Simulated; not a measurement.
# CoC2N2Se2S4CdAl2, r2SCAN: a self-consistent calculation at fixed positions

Program: an electronic-structure code (development build), plane waves with its own PAW datasets. The cell is a stack of two films. It was generated, and needn't be a real material.

## Input

Lengths are in Å, energies in eV and positions fractional. Keys for the starting density, mixing and convergence are left out.

```yaml
crystal:
  lattice:
    - [5.768364, 0.014716, 0.050531]
    - [2.259843, 6.013553, -0.012254]
    - [0.08058, -0.048134, 9.14711]
  atoms:
    - { symbol: Co, position: [0.952697, 0.644495, 0.397218] }
    - { symbol: C, position: [0.529047, 0.405917, 0.292943] }
    - { symbol: C, position: [0.607004, 0.820925, 0.070151] }
    - { symbol: "N", position: [0.712822, 0.456904, 0.328552] }
    - { symbol: "N", position: [0.43032, 0.774844, 0.025351] }
    - { symbol: Se, position: [0.285375, 0.348493, 0.225447] }
    - { symbol: Se, position: [0.860881, 0.875009, 0.133983] }
    - { symbol: S, position: [0.315529, 0.874771, 0.838454] }
    - { symbol: S, position: [0.984352, 0.503893, 0.964514] }
    - { symbol: S, position: [0.907833, 0.657351, 0.589135] }
    - { symbol: S, position: [0.605692, 0.280779, 0.704083] }
    - { symbol: Cd, position: [0.400901, 0.18989, 0.906354] }
    - { symbol: Al, position: [0.3162, 0.357947, 0.515228] }
    - { symbol: Al, position: [0.99987, 0.963131, 0.64818] }
kpoints:
  mp_grid: { grid: [4, 3, 2], shift: [0.5, 0.5, 0.0] }
magnetization:
  spin_polarized: false
scf:
  occupations: { method: gaussian, width: 0.0381 }
  lower_state_search: "off"
hamiltonian:
  pseudopotentials: { kind: paw }
  xc: r2scan
total_charge: -2
basis:
  ecutwfc: 500
```

## Result

- Free energy: -30314.4246 eV per cell, -2165.3160 eV per atom (its zero depends on the PAW datasets)
- Energy extrapolated to zero smearing: -30314.4192 eV per cell
- Valence electrons: 119
- k-points at the start of the run: 12
- Spin: not polarised

Electrons near each atom are the smooth valence density's integral over a sphere (radii in Å: Co 1.39, C 1.06, N 1.02, Se 1.40, S 1.32, Cd 1.40, Al 1.40). The spheres may overlap, only waves up to 11 Å⁻¹ are summed, and the values aren't ionic charges.

| Atom | Electrons |
|---|---|
| Co 1 | 17.32 |
| C 2 | 4.65 |
| C 3 | 4.67 |
| N 4 | 5.11 |
| N 5 | 5.31 |
| Se 6 | 15.52 |
| Se 7 | 15.41 |
| S 8 | 5.56 |
| S 9 | 5.24 |
| S 10 | 6.20 |
| S 11 | 5.44 |
| Cd 12 | 18.93 |
| Al 13 | 1.98 |
| Al 14 | 2.02 |

Long-wave Fourier components of the smooth valence density, as its integral over the cell times exp(-iG·r), in electrons:

| h k l | d, Å | Re | Im |
|---|---|---|---|
| 0 0 1 | 9.146 | 18.2 | -19.5 |
| 0 1 0 | 6.008 | -10.9 | 0.64 |
| 1 0 0 | 5.394 | -0.08 | -3.35 |
| 0 1 -1 | 5.046 | 11.4 | -25.2 |
| 0 1 1 | 4.997 | 32.5 | 6.56 |
| 1 1 0 | 4.987 | -36.4 | 35.3 |
| 1 0 1 | 4.688 | -13.8 | -26.8 |
| 1 0 -1 | 4.605 | -28.1 | 2.80 |
| 0 0 2 | 4.573 | -1.54 | 11.6 |
| 1 1 1 | 4.396 | 7.94 | 9.16 |
| 1 1 -1 | 4.360 | -23.8 | -6.47 |
| 0 1 -2 | 3.657 | -5.92 | 28.2 |
| 0 1 2 | 3.620 | 16.5 | 2.64 |
| 1 0 2 | 3.523 | 18.2 | -1.18 |

This state isn't known to be the ground state.
